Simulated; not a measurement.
# Zr4Pd2, a composed functional: a self-consistent calculation at fixed positions

Program: an electronic-structure code (development build), plane waves with its own PAW datasets. The cell is a known structure type with other elements put in, at an estimated volume. It was generated, and needn't be a real material.

## Input

Lengths are in Å, energies in eV and positions fractional. Keys for the starting density, mixing and convergence are left out.

```yaml
crystal:
  lattice:
    - [0.0, 0.0, 3.62498989]
    - [5.78289377, -4.10457346, 1.81249444]
    - [3.69025829, 4.10457346, -1.81249444]
  atoms:
    - { symbol: Zr, position: [0.2423, 0.84, 0.3246] }
    - { symbol: Zr, position: [0.7577, 0.16, 0.6754] }
    - { symbol: Zr, position: [0.0991, 0.5735, 0.7717] }
    - { symbol: Zr, position: [0.9009, 0.4265, 0.2283] }
    - { symbol: Pd, position: [0.534, 0.847, 0.915] }
    - { symbol: Pd, position: [0.466, 0.153, 0.085] }
kpoints:
  mp_grid: { grid: [5, 3, 4], shift: [0.5, 0.5, 0.5] }
magnetization:
  spin_polarized: false
scf:
  occupations: { method: fermi_dirac }
  lower_state_search: "off"
hamiltonian:
  pseudopotentials: { kind: paw }
  xc: { exchange: slater, correlation: pbe }
basis:
  ecutwfc: 420
```

## Result

- Free energy: -29717.5705 eV per cell, -4952.9284 eV per atom (its zero depends on the PAW datasets)
- Energy extrapolated to zero smearing: -29717.4324 eV per cell
- Valence electrons: 84
- k-points at the start of the run: 30
- Spin: not polarised

Electrons near each atom are the smooth valence density's integral over a sphere (radii in Å: Zr 1.40, Pd 1.40). The spheres may overlap, only waves up to 11 Å⁻¹ are summed, and the values aren't ionic charges.

| Atom | Electrons |
|---|---|
| Zr 1 | 9.74 |
| Zr 2 | 9.74 |
| Zr 3 | 9.85 |
| Zr 4 | 9.85 |
| Pd 5 | 17.37 |
| Pd 6 | 17.37 |

Long-wave Fourier components of the smooth valence density, as the integral over the cell of the density times exp(-iG·r), in electrons:

| h k l | d, Å | Re | Im |
|---|---|---|---|
| 0 1 0 | 7.045 | 11.5 | 0.00 |
| 0 0 1 | 5.483 | 21.0 | 0.00 |
| 0 1 1 | 4.590 | 1.32 | 0.00 |
| 0 1 -1 | 4.105 | 15.0 | 0.00 |
| 0 2 0 | 3.522 | -6.52 | 0.00 |
| 1 0 -1 | 3.372 | -13.2 | 0.00 |
| 1 1 0 | 3.372 | -13.2 | 0.00 |
| 1 1 -1 | 3.316 | -13.2 | 0.00 |
| 1 0 0 | 3.316 | -13.2 | 0.00 |
| 0 2 1 | 3.131 | 4.25 | 0.00 |
| 1 2 0 | 2.825 | 12.8 | 0.00 |
| 1 -1 -1 | 2.825 | 12.8 | 0.00 |
| 0 2 -1 | 2.820 | -10.3 | 0.00 |
| 0 0 2 | 2.741 | -5.86 | 0.00 |

This state isn't known to be the ground state.
